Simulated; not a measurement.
# Rh3Hf, HSE06: a self-consistent calculation at fixed positions

Program: an electronic-structure code (development build), plane waves with its own PAW datasets. The cell matches entry 1537856 of the Crystallography Open Database, at 1.012 times its volume per atom.

## Input

Lengths are in Å, energies in eV and positions fractional. Keys for the starting density, mixing and convergence are left out.

```yaml
crystal:
  lattice:
    - [3.926548, 0.0, 0.0]
    - [0.0, 3.926548, 0.0]
    - [0.0, 0.0, 3.926548]
  atoms:
    - { symbol: Rh, position: [0.0, 0.5, 0.5] }
    - { symbol: Rh, position: [0.5, 0.0, 0.5] }
    - { symbol: Rh, position: [0.5, 0.5, 0.0] }
    - { symbol: Hf, position: [0.0, 0.0, 0.0] }
kpoints:
  mp_grid: { grid: [3, 3, 3], shift: [0, 0, 0] }
magnetization:
  spin_polarized: false
scf:
  occupations: { method: methfessel_paxton, width: 0.0125 }
hamiltonian:
  pseudopotentials: { kind: paw }
  xc: hse06
basis:
  ecutwfc: 420
```

## Result

The hybrid ran on the mesh above. Its free energy and density were then corrected to a 5×5×5 mesh, by adding the change that a PBE run showed between the two meshes.

- Free energy: -34939.2664 eV per cell, -8734.8166 eV per atom (its zero depends on the PAW datasets)
- Valence electrons: 77
- k-points at the start of the run: 4
- Spin: not polarised

Electrons near each atom are the smooth valence density's integral over a sphere (radii in Å: Rh 1.40, Hf 1.40). The spheres may overlap, only waves up to 11 Å⁻¹ are summed, and the values aren't ionic charges.

| Atom | Electrons |
|---|---|
| Rh 1 | 16.46 |
| Rh 2 | 16.46 |
| Rh 3 | 16.46 |
| Hf 4 | 24.10 |

Long-wave Fourier components of the smooth valence density, as its integral over the cell times exp(-iG·r), in electrons:

| h k l | d, Å | Re | Im |
|---|---|---|---|
| 0 0 1 | 3.926 | 7.24 | 0.00 |
| 0 1 0 | 3.926 | 7.24 | 0.00 |
| 1 0 0 | 3.926 | 7.24 | 0.00 |
| 0 1 1 | 2.776 | 6.44 | 0.00 |
| 0 1 -1 | 2.776 | 6.44 | 0.00 |
| 1 0 1 | 2.776 | 6.44 | 0.00 |
| 1 0 -1 | 2.776 | 6.44 | 0.00 |
| 1 1 0 | 2.776 | 6.44 | 0.00 |
| 1 -1 0 | 2.776 | 6.44 | 0.00 |
| 1 1 1 | 2.267 | 37.6 | 0.00 |
| 1 1 -1 | 2.267 | 37.6 | 0.00 |
| 1 -1 1 | 2.267 | 37.6 | 0.00 |
| 1 -1 -1 | 2.267 | 37.6 | 0.00 |
| 0 0 2 | 1.963 | 31.2 | 0.00 |

This state isn't known to be the ground state.
